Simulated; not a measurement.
# Cu4NiSi2S7, PBE: a self-consistent calculation at fixed positions

Program: an electronic-structure code (development build), plane waves with its own PAW datasets. The cell is disordered. It was generated, and needn't be a real material.

## Input

Lengths are in Å, energies in eV and positions fractional. Keys for the starting density, mixing and convergence are left out.

```yaml
crystal:
  lattice:
    - [6.922249, 1.078116, 1.070533]
    - [0.193966, 7.220984, -0.377599]
    - [0.003663, -0.608187, 5.571044]
  atoms:
    - { symbol: Cu, position: [0.395407, 0.529406, 0.753637] }
    - { symbol: Cu, position: [0.960798, 0.56659, 0.039519] }
    - { symbol: Ni, position: [0.65228, 0.988761, 0.563351] }
    - { symbol: Cu, position: [0.134145, 0.873777, 0.273376] }
    - { symbol: Cu, position: [0.218981, 0.205253, 0.585876] }
    - { symbol: Si, position: [0.721856, 0.592817, 0.479565] }
    - { symbol: Si, position: [0.36869, 0.415054, 0.207179] }
    - { symbol: S, position: [0.712686, 0.241544, 0.261898] }
    - { symbol: S, position: [0.05396, 0.646498, 0.591189] }
    - { symbol: S, position: [0.923392, 0.989989, 0.865] }
    - { symbol: S, position: [0.10273, 0.213116, 0.120566] }
    - { symbol: S, position: [0.753669, 0.314051, 0.779996] }
    - { symbol: S, position: [0.536515, 0.800976, 0.164212] }
    - { symbol: S, position: [0.337214, 0.922506, 0.842412] }
kpoints:
  mp_grid: { grid: [3, 3, 4], shift: [0.5, 0.0, 0.0] }
magnetization:
  spin_polarized: false
scf:
  occupations: { method: fermi_dirac }
  lower_state_search: "off"
hamiltonian:
  pseudopotentials: { kind: paw }
  xc: pbe
basis:
  ecutwfc: 420
```

## Result

- Free energy: -39917.1670 eV per cell, -2851.2262 eV per atom (its zero depends on the PAW datasets)
- Energy extrapolated to zero smearing: -39917.0059 eV per cell
- Valence electrons: 144
- k-points at the start of the run: 19
- Spin: not polarised

Electrons near each atom are the smooth valence density's integral over a sphere (radii in Å: Cu 1.40, Ni 1.38, Si 1.40, S 1.32). The spheres may overlap, only waves up to 11 Å⁻¹ are summed, and the values aren't ionic charges.

| Atom | Electrons |
|---|---|
| Cu 1 | 18.10 |
| Cu 2 | 18.03 |
| Ni 3 | 17.02 |
| Cu 4 | 18.02 |
| Cu 5 | 17.96 |
| Si 6 | 2.82 |
| Si 7 | 2.72 |
| S 8 | 5.06 |
| S 9 | 5.08 |
| S 10 | 5.01 |
| S 11 | 5.10 |
| S 12 | 5.02 |
| S 13 | 5.00 |
| S 14 | 5.03 |

Long-wave Fourier components of the smooth valence density, as its integral over the cell times exp(-iG·r), in electrons:

| h k l | d, Å | Re | Im |
|---|---|---|---|
| 0 1 0 | 7.002 | 2.82 | 4.35 |
| 1 0 0 | 6.887 | 10.8 | -18.4 |
| 1 1 0 | 5.475 | -3.96 | 8.20 |
| 0 0 1 | 5.455 | -9.17 | 10.9 |
| 0 1 -1 | 4.757 | -40.1 | 25.9 |
| 1 0 1 | 4.670 | 20.1 | -18.4 |
| 1 -1 0 | 4.489 | 0.60 | -1.59 |
| 1 0 -1 | 3.967 | 14.8 | 28.1 |
| 0 1 1 | 3.958 | -12.1 | 0.78 |
| 1 -1 1 | 3.936 | -41.7 | 3.81 |
| 1 1 -1 | 3.893 | 15.0 | -2.43 |
| 1 1 1 | 3.837 | -3.83 | -12.3 |
| 0 2 0 | 3.501 | 20.3 | -5.36 |
| 2 0 0 | 3.443 | -4.20 | -14.0 |

This state isn't known to be the ground state.
